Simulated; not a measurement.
# Cu5Ho, LDA: a self-consistent calculation at fixed positions

Program: an electronic-structure code (development build), plane waves with its own PAW datasets. The cell is strained, with displaced atoms. It was generated, and needn't be a real material.

## Input

Lengths are in Å, energies in eV and positions fractional. Keys for the starting density, mixing and convergence are left out.

```yaml
crystal:
  lattice:
    - [-0.003333, 3.394585, 3.388873]
    - [3.410062, -0.005958, 3.391498]
    - [3.401713, 3.388862, 0.00239]
  atoms:
    - { symbol: Cu, position: [0.249341, 0.2424, 0.267988], spin: 1, spin_axis: [0.70844, 0.70577, 0.0005] }
    - { symbol: Ho, position: [0.986577, 0.009246, 0.995126], spin: -4, spin_axis: [0.70844, 0.70577, 0.0005] }
    - { symbol: Cu, position: [0.625681, 0.623331, 0.627174], spin: 1, spin_axis: [0.70844, 0.70577, 0.0005] }
    - { symbol: Cu, position: [0.133227, 0.631601, 0.613393], spin: -1, spin_axis: [0.70844, 0.70577, 0.0005] }
    - { symbol: Cu, position: [0.609735, 0.623054, 0.134132], spin: 1, spin_axis: [0.70844, 0.70577, 0.0005] }
    - { symbol: Cu, position: [0.629573, 0.118647, 0.626474], spin: -1, spin_axis: [0.70844, 0.70577, 0.0005] }
kpoints:
  mp_grid: { grid: [5, 5, 5], shift: [0.5, 0.5, 0.5] }
magnetization:
  noncollinear: true
  spin_orbit: false
scf:
  occupations: { method: fermi_dirac }
hamiltonian:
  pseudopotentials: { kind: paw }
  xc: lda
basis:
  ecutwfc: 420
```

## Result

- Free energy: -43878.9125 eV per cell, -7313.1521 eV per atom (its zero depends on the PAW datasets)
- Energy extrapolated to zero smearing: -43878.6821 eV per cell
- Valence electrons: 116
- k-points at the start of the run: 63
- Spin: spinor wavefunctions
- Total spin moment of the cell: about (-2.6, -2.6, 0.0) μB

Electrons near each atom are the smooth valence density's integral over a sphere (radii in Å: Cu 1.40, Ho 1.40). The spheres may overlap, only waves up to 11 Å⁻¹ are summed, and the values aren't ionic charges. The spin moments are the program's own, under a smooth weight round each atom that overlaps its neighbours', so an atom can show some of a neighbour's spin and they needn't add up to the total.

| Atom | Electrons | Spin moment (x, y, z), μB |
|---|---|---|
| Cu 1 | 18.62 | 0.00, 0.00, 0.00 |
| Ho 2 | 19.15 | -2.51, -2.50, 0.00 |
| Cu 3 | 19.08 | -0.01, -0.01, 0.00 |
| Cu 4 | 19.08 | 0.00, 0.00, 0.00 |
| Cu 5 | 19.08 | 0.00, 0.00, 0.00 |
| Cu 6 | 19.07 | 0.00, 0.00, 0.00 |

Long-wave Fourier components of the smooth valence density, as the integral over the cell of the density times exp(-iG·r), in electrons:

| h k l | d, Å | Re | Im |
|---|---|---|---|
| 0 1 0 | 3.929 | -5.55 | 6.44 |
| 1 0 0 | 3.925 | -8.22 | 6.66 |
| 1 1 1 | 3.920 | -5.53 | -6.23 |
| 0 0 1 | 3.916 | -10.0 | 6.02 |
| 0 1 1 | 3.408 | -0.03 | 0.58 |
| 1 0 1 | 3.395 | -2.52 | 3.35 |
| 1 1 0 | 3.389 | 2.30 | -0.39 |
| 1 -1 0 | 2.409 | 24.1 | 2.95 |
| 1 2 1 | 2.405 | 24.2 | -0.75 |
| 1 0 -1 | 2.401 | 24.3 | 1.62 |
| 1 1 2 | 2.401 | 24.0 | -0.31 |
| 0 1 -1 | 2.398 | 23.9 | -1.62 |
| 2 1 1 | 2.398 | 23.9 | 3.47 |
| 0 2 1 | 2.056 | 25.3 | 27.9 |

This state isn't known to be the ground state. An open f shell has many self-consistent states, and a run often ends in a higher one.
